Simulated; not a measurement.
# Mo2O8Dy2As, PBEsol: a self-consistent calculation at fixed positions

Program: an electronic-structure code (development build), plane waves with its own PAW datasets. The cell is a crystal's, with a point defect. It was generated, and needn't be a real material.

## Input

Lengths are in Å, energies in eV and positions fractional. Keys for the starting density, mixing and convergence are left out.

```yaml
crystal:
  lattice:
    - [5.719027, 0.001771, -0.002231]
    - [0.001822, 5.761222, -0.124014]
    - [-0.634317, -0.115716, 5.300057]
  atoms:
    - { symbol: Mo, position: [0.263443, 0.294664, 0.003439] }
    - { symbol: Mo, position: [0.733031, 0.689665, 0.995892] }
    - { symbol: O, position: [0.510813, 0.457402, 0.262081] }
    - { symbol: O, position: [0.974154, 0.432143, 0.738482] }
    - { symbol: O, position: [0.516103, 0.565738, 0.731674] }
    - { symbol: O, position: [0.988913, 0.569113, 0.285191] }
    - { symbol: O, position: [0.084591, 0.076289, 0.251683] }
    - { symbol: O, position: [0.419395, 0.07905, 0.737157] }
    - { symbol: O, position: [0.902486, 0.905604, 0.738401] }
    - { symbol: O, position: [0.597097, 0.905886, 0.26048] }
    - { symbol: Dy, position: [0.255291, 0.766466, 0.501851] }
    - { symbol: Dy, position: [0.745336, 0.227891, 0.505408] }
    - { symbol: As, position: [0.888982, 0.098111, 0.049493] }
kpoints:
  mp_grid: { grid: [3, 3, 4], shift: [0.0, 0.0, 0.0] }
magnetization:
  spin_polarized: false
scf:
  occupations: { method: tetrahedron }
  lower_state_search: "off"
hamiltonian:
  pseudopotentials: { kind: paw }
  xc: pbesol
basis:
  ecutwfc: 420
```

## Result

- Free energy: -40079.2997 eV per cell, -3083.0231 eV per atom (its zero depends on the PAW datasets)
- Valence electrons: 131
- k-points at the start of the run: 19
- Spin: not polarised

Electrons near each atom are the smooth valence density's integral over a sphere (radii in Å: Mo 1.40, O 0.95, Dy 1.40, As 1.40). The spheres may overlap, only waves up to 11 Å⁻¹ are summed, and the values aren't ionic charges.

| Atom | Electrons |
|---|---|
| Mo 1 | 12.47 |
| Mo 2 | 12.75 |
| O 3 | 5.59 |
| O 4 | 5.60 |
| O 5 | 5.68 |
| O 6 | 5.59 |
| O 7 | 6.11 |
| O 8 | 5.54 |
| O 9 | 5.60 |
| O 10 | 5.57 |
| Dy 11 | 18.01 |
| Dy 12 | 18.15 |
| As 13 | 16.23 |

Long-wave Fourier components of the smooth valence density, as its integral over the cell times exp(-iG·r), in electrons:

| h k l | d, Å | Re | Im |
|---|---|---|---|
| 0 1 0 | 5.757 | 5.86 | -6.11 |
| 1 0 0 | 5.678 | 6.56 | 11.6 |
| 0 0 1 | 5.296 | -2.92 | -2.99 |
| 1 0 -1 | 4.126 | 6.62 | 9.92 |
| 1 -1 0 | 4.052 | -2.53 | 10.2 |
| 1 1 0 | 4.034 | 18.3 | -1.65 |
| 0 1 -1 | 3.985 | 1.73 | -4.84 |
| 0 1 1 | 3.816 | -0.57 | -10.0 |
| 1 0 1 | 3.661 | 7.87 | 3.48 |
| 1 1 -1 | 3.403 | -31.1 | 2.87 |
| 1 -1 -1 | 3.307 | 41.0 | 11.7 |
| 1 -1 1 | 3.136 | 48.6 | 6.20 |
| 1 1 1 | 3.045 | -29.0 | -4.16 |
| 0 2 0 | 2.879 | -11.7 | -11.3 |

This state isn't known to be the ground state.
